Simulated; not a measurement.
# Os8Zr4, a composed functional: a self-consistent calculation at fixed positions

Program: an electronic-structure code (development build), plane waves with its own PAW datasets. The cell is a slab in vacuum. It was generated, and needn't be a real material.

## Input

Lengths are in Å, energies in eV and positions fractional. Keys for the starting density, mixing and convergence are left out.

```yaml
crystal:
  lattice:
    - [8.938841, 0.0, 0.0]
    - [-0.024461, 5.049691, 0.0]
    - [0.0, 0.0, 20.88464617]
  atoms:
    - { symbol: Os, position: [0.23796, 0.43833, 0.55354264] }
    - { symbol: Os, position: [0.745299, 0.720386, 0.59300244] }
    - { symbol: Os, position: [0.240141, 0.192844, 0.44652131] }
    - { symbol: Os, position: [0.749106, 0.947138, 0.48159275] }
    - { symbol: Os, position: [0.245298, 0.708469, 0.44642634] }
    - { symbol: Os, position: [0.74606, 0.193076, 0.58276504] }
    - { symbol: Zr, position: [0.061845, 0.938668, 0.56015209] }
    - { symbol: Zr, position: [0.555004, 0.462632, 0.48586651] }
    - { symbol: Zr, position: [0.434266, 0.939518, 0.55573967] }
    - { symbol: Zr, position: [0.950399, 0.451619, 0.48334657] }
    - { symbol: Os, position: [0.010077, 0.919359, 0.40967262] }
    - { symbol: Os, position: [0.49266, 0.967792, 0.40699756] }
kpoints:
  mp_grid: { grid: [2, 4, 1], shift: [0.0, 0.5, 0.0] }
magnetization:
  spin_polarized: false
scf:
  occupations: { method: methfessel_paxton, width: 0.0386 }
  lower_state_search: "off"
hamiltonian:
  pseudopotentials: { kind: paw }
  xc: { exchange: { b88: 0.85, rpbe: 0.15 }, correlation: pbesol }
efield:
  axis: 3
  dipole_correction: true
basis:
  ecutwfc: 420
```

## Result

- Free energy: -108280.1034 eV per cell, -9023.3419 eV per atom (its zero depends on the PAW datasets)
- Energy extrapolated to zero smearing: -108280.1041 eV per cell
- Valence electrons: 176
- k-points at the start of the run: 4
- Spin: not polarised

Electrons near each atom are the smooth valence density's integral over a sphere (radii in Å: Os 1.40, Zr 1.40). The spheres may overlap, only waves up to 11 Å⁻¹ are summed, and the values aren't ionic charges.

| Atom | Electrons |
|---|---|
| Os 1 | 14.75 |
| Os 2 | 14.82 |
| Os 3 | 15.00 |
| Os 4 | 14.82 |
| Os 5 | 15.03 |
| Os 6 | 14.92 |
| Zr 7 | 9.86 |
| Zr 8 | 9.89 |
| Zr 9 | 9.86 |
| Zr 10 | 9.93 |
| Os 11 | 14.70 |
| Os 12 | 14.54 |

Long-wave Fourier components of the smooth valence density, as its integral over the cell times exp(-iG·r), in electrons:

| h k l | d, Å | Re | Im |
|---|---|---|---|
| 0 0 1 | 20.885 | -159 | -1.57 |
| 0 0 2 | 10.442 | 115 | 3.07 |
| 1 0 0 | 8.939 | 1.79 | -2.99 |
| 1 0 1 | 8.218 | -17.7 | 4.03 |
| 1 0 -1 | 8.218 | 14.1 | 4.37 |
| 0 0 3 | 6.962 | -58.6 | -4.46 |
| 1 0 2 | 6.791 | 27.5 | -6.33 |
| 1 0 -2 | 6.791 | -24.2 | -7.29 |
| 1 0 3 | 5.492 | -27.7 | 7.42 |
| 1 0 -3 | 5.492 | 25.2 | 9.34 |
| 0 0 4 | 5.221 | 7.05 | 5.83 |
| 0 1 0 | 5.050 | 26.6 | 11.0 |
| 0 1 1 | 4.908 | -18.7 | -19.0 |
| 0 1 -1 | 4.908 | -25.1 | 1.36 |

This state isn't known to be the ground state.
